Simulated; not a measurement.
# BrAg3Co8, PBE +U: a self-consistent calculation at fixed positions

Program: an electronic-structure code (development build), plane waves with its own PAW datasets. The cell is a crystal's, with a point defect. It was generated, and needn't be a real material.

## Input

Lengths are in Å, energies in eV and positions fractional. Keys for the starting density, mixing and convergence are left out.

```yaml
crystal:
  lattice:
    - [5.823523, -0.001419, 0.109331]
    - [-0.001155, 4.689736, 0.017019]
    - [3.036035, 0.023378, 6.753489]
  atoms:
    - { symbol: Br, position: [0.732392, 0.448468, 0.398484] }
    - { symbol: Ag, position: [0.760324, 0.965472, 0.104934] }
    - { symbol: Ag, position: [0.2571, 0.549909, 0.605499] }
    - { symbol: Ag, position: [0.247185, 0.046995, 0.894907] }
    - { symbol: Co, position: [0.575636, 0.779565, 0.698036] }
    - { symbol: Co, position: [0.927714, 0.274718, 0.798912] }
    - { symbol: Co, position: [0.423192, 0.233024, 0.299141] }
    - { symbol: Co, position: [0.079169, 0.727775, 0.194458] }
    - { symbol: Co, position: [0.826229, 0.091693, 0.584222] }
    - { symbol: Co, position: [0.667861, 0.591628, 0.920921] }
    - { symbol: Co, position: [0.173127, 0.899062, 0.41115] }
    - { symbol: Co, position: [0.321061, 0.405847, 0.082186] }
kpoints:
  mp_grid: { grid: [4, 4, 3], shift: [0.0, 0.0, 0.5] }
magnetization:
  spin_polarized: false
scf:
  occupations: { method: fermi_dirac }
  lower_state_search: "off"
hamiltonian:
  pseudopotentials: { kind: paw }
  xc: pbe
  hubbard:
    projectors: all-electron-ortho-atomic
    sites: [{ species: Ag, l: d, u_eff: 6.08 }]
basis:
  ecutwfc: 420
```

## Result

- Free energy: -66546.6055 eV per cell, -5545.5505 eV per atom (its zero depends on the PAW datasets)
- Energy extrapolated to zero smearing: -66546.1937 eV per cell
- Valence electrons: 200
- k-points at the start of the run: 26
- Spin: not polarised

Electrons near each atom are the smooth valence density's integral over a sphere (radii in Å: Br 1.40, Ag 1.40, Co 1.39). The spheres may overlap, only waves up to 11 Å⁻¹ are summed, and the values aren't ionic charges.

| Atom | Electrons |
|---|---|
| Br 1 | 6.31 |
| Ag 2 | 18.42 |
| Ag 3 | 18.44 |
| Ag 4 | 18.45 |
| Co 5 | 17.31 |
| Co 6 | 17.21 |
| Co 7 | 17.21 |
| Co 8 | 17.28 |
| Co 9 | 17.40 |
| Co 10 | 17.25 |
| Co 11 | 17.32 |
| Co 12 | 17.44 |

Eigenvalues of the Hubbard occupation matrices (for one spin):

- Ag 2 4d: 0.98 0.98 0.99 0.99 0.99
- Ag 3 4d: 0.98 0.98 0.99 0.99 0.99
- Ag 4 4d: 0.98 0.98 0.99 0.99 0.99

Long-wave Fourier components of the smooth valence density, as its integral over the cell times exp(-iG·r), in electrons:

| h k l | d, Å | Re | Im |
|---|---|---|---|
| 0 0 1 | 6.695 | 10.1 | 6.75 |
| 1 0 1 | 5.412 | -25.6 | 7.20 |
| 1 0 0 | 5.267 | 0.11 | -12.6 |
| 0 1 0 | 4.690 | 10.7 | 2.56 |
| 0 1 1 | 3.854 | -4.61 | -9.24 |
| 0 1 -1 | 3.828 | -8.00 | 2.04 |
| 1 0 2 | 3.607 | 10.5 | -2.32 |
| 1 1 1 | 3.548 | 33.6 | -8.19 |
| 1 -1 1 | 3.540 | -20.9 | -10.4 |
| 1 -1 0 | 3.508 | 17.0 | 11.5 |
| 1 1 0 | 3.496 | 14.4 | 11.2 |
| 1 0 -1 | 3.480 | 15.1 | 7.82 |
| 0 0 2 | 3.348 | -5.09 | -11.2 |
| 2 0 1 | 2.910 | -7.95 | -5.17 |

This state isn't known to be the ground state.
